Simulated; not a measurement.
# Sn2Co2S8Cu3, r2SCAN: a self-consistent calculation at fixed positions

Program: an electronic-structure code (development build), plane waves with its own PAW datasets. The cell is a crystal's, with a point defect. It was generated, and needn't be a real material.

## Input

Lengths are in Å, energies in eV and positions fractional. Keys for the starting density, mixing and convergence are left out.

```yaml
crystal:
  lattice:
    - [-2.58389, 2.690638, 5.453928]
    - [5.222136, 0.149377, -0.04752]
    - [2.882644, 7.88996, -5.213525]
  atoms:
    - { symbol: Sn, position: [0.293344, 0.502106, 0.258778] }
    - { symbol: Sn, position: [0.768725, 0.452275, 0.783627] }
    - { symbol: Co, position: [0.986845, 0.997343, 0.004432], spin: 3.0 }
    - { symbol: Co, position: [0.512015, 0.01037, 0.487328], spin: 3.0 }
    - { symbol: S, position: [0.347789, 0.422941, 0.057731] }
    - { symbol: S, position: [0.849405, 0.389933, 0.537091] }
    - { symbol: S, position: [0.15342, 0.085901, 0.468267] }
    - { symbol: S, position: [0.649698, 0.05223, 0.949017] }
    - { symbol: S, position: [0.055688, 0.823359, 0.830288] }
    - { symbol: S, position: [0.595863, 0.893966, 0.305835] }
    - { symbol: S, position: [0.404692, 0.642873, 0.706414] }
    - { symbol: S, position: [0.905722, 0.628839, 0.168904] }
    - { symbol: Cu, position: [0.09635, 0.236062, 0.64399], spin: 1.0 }
    - { symbol: Cu, position: [0.609375, 0.222868, 0.116373], spin: 1.0 }
    - { symbol: Cu, position: [0.880833, 0.788891, 0.365293], spin: 1.0 }
kpoints:
  mp_grid: { grid: [3, 4, 2], shift: [0.0, 0.0, 0.5] }
magnetization:
  spin_polarized: true
scf:
  occupations: { method: fermi_dirac }
hamiltonian:
  pseudopotentials: { kind: paw }
  xc: r2scan
total_charge: 1
basis:
  ecutwfc: 500
```

## Result

- Free energy: -49490.9580 eV per cell, -3299.3972 eV per atom (its zero depends on the PAW datasets)
- Energy extrapolated to zero smearing: -49490.8415 eV per cell
- Valence electrons: 166
- k-points at the start of the run: 12
- Spin: collinear
- Total spin moment of the cell: about 4.7 μB

Electrons near each atom are the smooth valence density's integral over a sphere (radii in Å: Sn 1.40, Co 1.39, S 1.32, Cu 1.40). The spheres may overlap, only waves up to 11 Å⁻¹ are summed, and the values aren't ionic charges. The spin moments are the program's own, from other spheres that don't overlap.

| Atom | Electrons | Spin moment, μB |
|---|---|---|
| Sn 1 | 12.33 | 0.00 |
| Sn 2 | 12.43 | 0.01 |
| Co 3 | 16.55 | 2.14 |
| Co 4 | 16.19 | 2.30 |
| S 5 | 5.39 | 0.01 |
| S 6 | 5.54 | -0.03 |
| S 7 | 5.41 | -0.01 |
| S 8 | 5.55 | 0.04 |
| S 9 | 5.46 | 0.01 |
| S 10 | 5.80 | 0.00 |
| S 11 | 5.15 | 0.01 |
| S 12 | 5.48 | 0.03 |
| Cu 13 | 18.90 | -0.14 |
| Cu 14 | 19.01 | -0.03 |
| Cu 15 | 19.10 | -0.09 |

Long-wave Fourier components of the smooth valence density, as its integral over the cell times exp(-iG·r), in electrons:

| h k l | d, Å | Re | Im |
|---|---|---|---|
| 0 0 1 | 9.307 | -6.17 | -13.4 |
| 1 0 0 | 6.053 | 12.4 | 16.9 |
| 1 0 -1 | 5.365 | -7.01 | -6.27 |
| 1 0 1 | 4.826 | 6.34 | 25.3 |
| 1 -1 -1 | 4.728 | 8.37 | -10.2 |
| 0 1 1 | 4.674 | 11.9 | -14.1 |
| 0 1 0 | 4.654 | 17.1 | -16.0 |
| 0 0 2 | 4.654 | 7.52 | -9.36 |
| 1 -1 0 | 4.507 | 9.27 | -4.05 |
| 1 -1 -2 | 3.973 | -16.1 | -14.4 |
| 1 0 -2 | 3.914 | 11.4 | -3.88 |
| 0 1 2 | 3.822 | -0.74 | -1.68 |
| 0 1 -1 | 3.789 | -18.5 | -4.14 |
| 1 -1 1 | 3.608 | -2.94 | -11.5 |

This state isn't known to be the ground state.
